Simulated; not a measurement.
# Hf2Bi2Si2, LDA: a self-consistent calculation at fixed positions

Program: an electronic-structure code (development build), plane waves with its own PAW datasets. The cell is a known structure type with other elements put in, at an estimated volume. It was generated, and needn't be a real material.

## Input

Lengths are in Å, energies in eV and positions fractional. Keys for the starting density, mixing and convergence are left out.

```yaml
crystal:
  lattice:
    - [4.443766, 0.0, 0.0]
    - [-2.221883, 3.848416, 0.0]
    - [0.0, 0.0, 8.495773]
  atoms:
    - { symbol: Hf, position: [0.0, 0.0, 0.0] }
    - { symbol: Hf, position: [0.0, 0.0, 0.5] }
    - { symbol: Bi, position: [0.3333, 0.6667, 0.25] }
    - { symbol: Bi, position: [0.6666, 0.3333, 0.75] }
    - { symbol: Si, position: [0.3333, 0.6667, 0.75] }
    - { symbol: Si, position: [0.6666, 0.3333, 0.25] }
kpoints:
  mp_grid: { grid: [5, 5, 2], shift: [0.0, 0.0, 0.5] }
magnetization:
  spin_polarized: false
scf:
  occupations: { method: fermi_dirac }
  lower_state_search: "off"
hamiltonian:
  pseudopotentials: { kind: paw }
  xc: lda
basis:
  ecutwfc: 420
```

## Result

- Free energy: -56337.3275 eV per cell, -9389.5546 eV per atom (its zero depends on the PAW datasets)
- Energy extrapolated to zero smearing: -56337.2178 eV per cell
- Valence electrons: 90
- k-points at the start of the run: 9
- Spin: not polarised

Electrons near each atom are the smooth valence density's integral over a sphere (radii in Å: Hf 1.40, Bi 1.40, Si 1.40). The spheres may overlap, only waves up to 11 Å⁻¹ are summed, and the values aren't ionic charges.

| Atom | Electrons |
|---|---|
| Hf 1 | 23.70 |
| Hf 2 | 23.70 |
| Bi 3 | 13.11 |
| Bi 4 | 13.11 |
| Si 5 | 3.38 |
| Si 6 | 3.38 |

Long-wave Fourier components of the smooth valence density, as its integral over the cell times exp(-iG·r), in electrons:

| h k l | d, Å | Re | Im |
|---|---|---|---|
| 0 0 2 | 4.248 | 16.0 | 0.00 |
| 0 1 0 | 3.848 | 27.9 | 0.00 |
| 1 0 0 | 3.848 | 27.9 | 0.00 |
| 1 -1 0 | 3.848 | 27.9 | 0.00 |
| 0 1 1 | 3.506 | 13.2 | 0.00 |
| 0 1 -1 | 3.506 | -13.2 | 0.00 |
| 1 0 1 | 3.506 | -13.2 | 0.00 |
| 1 0 -1 | 3.506 | 13.2 | 0.00 |
| 1 -1 1 | 3.506 | 13.2 | 0.00 |
| 1 -1 -1 | 3.506 | -13.2 | 0.00 |
| 0 1 2 | 2.852 | 41.7 | 0.00 |
| 0 1 -2 | 2.852 | 41.7 | 0.00 |
| 1 0 2 | 2.852 | 41.7 | 0.00 |
| 1 0 -2 | 2.852 | 41.7 | 0.00 |

This state isn't known to be the ground state.
